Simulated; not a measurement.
# LuFe2F4, PBEsol with spin-orbit coupling: a self-consistent calculation at fixed positions

Program: an electronic-structure code (development build), plane waves with its own PAW datasets. The cell is a known structure type with other elements put in, then strained and with its atoms displaced. It was generated, and needn't be a real material.

## Input

Lengths are in Å, energies in eV and positions fractional. Keys for the starting density, mixing and convergence are left out.

```yaml
crystal:
  lattice:
    - [3.612289, 0.105218, 0.001817]
    - [-1.715023, 3.038969, -0.000522]
    - [-0.056299, -2.059957, 8.458405]
  atoms:
    - { symbol: Lu, position: [0.034907, 0.014172, 0.99974] }
    - { symbol: Fe, position: [0.229912, 0.440804, 0.645564], spin: 4, spin_axis: [0.03193, 0.79141, -0.61045] }
    - { symbol: Fe, position: [0.771247, 0.562434, 0.363998], spin: 4, spin_axis: [0.03193, 0.79141, -0.61045] }
    - { symbol: F, position: [0.153911, 0.283662, 0.376225] }
    - { symbol: F, position: [0.852097, 0.78215, 0.615835] }
    - { symbol: F, position: [0.253795, 0.596773, 0.867162] }
    - { symbol: F, position: [0.683229, 0.403488, 0.118041] }
kpoints:
  mp_grid: { grid: [6, 6, 2], shift: [0.5, 0.0, 0.0] }
magnetization:
  noncollinear: true
  spin_orbit: true
scf:
  occupations: { method: fermi_dirac, width: 0.0485 }
hamiltonian:
  pseudopotentials: { kind: paw_fr }
  xc: pbesol
basis:
  ecutwfc: 420
```

## Result

- Free energy: -26726.3648 eV per cell, -3818.0521 eV per atom (its zero depends on the PAW datasets)
- Energy extrapolated to zero smearing: -26726.3389 eV per cell
- Valence electrons: 85
- k-points at the start of the run: 72
- Spin: spinor wavefunctions
- Total spin moment of the cell: about (5.3, 2.5, -1.0) μB

Electrons near each atom are the smooth valence density's integral over a sphere (radii in Å: Lu 1.40, Fe 1.40, F 0.96). The spheres may overlap, only waves up to 11 Å⁻¹ are summed, and the values aren't ionic charges. The spin moments are the program's own, under a smooth weight round each atom that overlaps its neighbours', so an atom can show some of a neighbour's spin and they needn't add up to the total.

| Atom | Electrons | Spin moment (x, y, z), μB |
|---|---|---|
| Lu 1 | 22.96 | -0.20, -0.09, 0.04 |
| Fe 2 | 15.61 | 2.69, 1.28, -0.49 |
| Fe 3 | 15.45 | 2.74, 1.29, -0.50 |
| F 4 | 6.72 | 0.35, 0.16, -0.06 |
| F 5 | 6.73 | 0.36, 0.17, -0.07 |
| F 6 | 6.78 | 0.10, 0.05, -0.02 |
| F 7 | 6.74 | 0.00, 0.00, 0.00 |

Long-wave Fourier components of the smooth valence density, as its integral over the cell times exp(-iG·r), in electrons:

| h k l | d, Å | Re | Im |
|---|---|---|---|
| 0 0 1 | 8.459 | 3.83 | 0.81 |
| 0 0 2 | 4.229 | 15.6 | 0.39 |
| 1 0 0 | 3.173 | 24.3 | -4.48 |
| 1 0 -1 | 3.100 | -10.3 | -5.85 |
| 0 1 -1 | 3.065 | 29.5 | -3.03 |
| 1 -1 0 | 3.017 | 27.3 | -1.41 |
| 0 1 0 | 3.000 | -12.9 | -1.32 |
| 1 -1 1 | 2.955 | -15.1 | -4.51 |
| 1 0 1 | 2.857 | 26.6 | -2.84 |
| 0 0 3 | 2.820 | 35.2 | -2.22 |
| 0 1 -2 | 2.776 | 24.1 | 1.15 |
| 1 -1 -1 | 2.740 | 22.7 | -2.74 |
| 1 0 -2 | 2.704 | 18.4 | -2.94 |
| 0 1 1 | 2.638 | 17.7 | -1.34 |

This state isn't known to be the ground state.
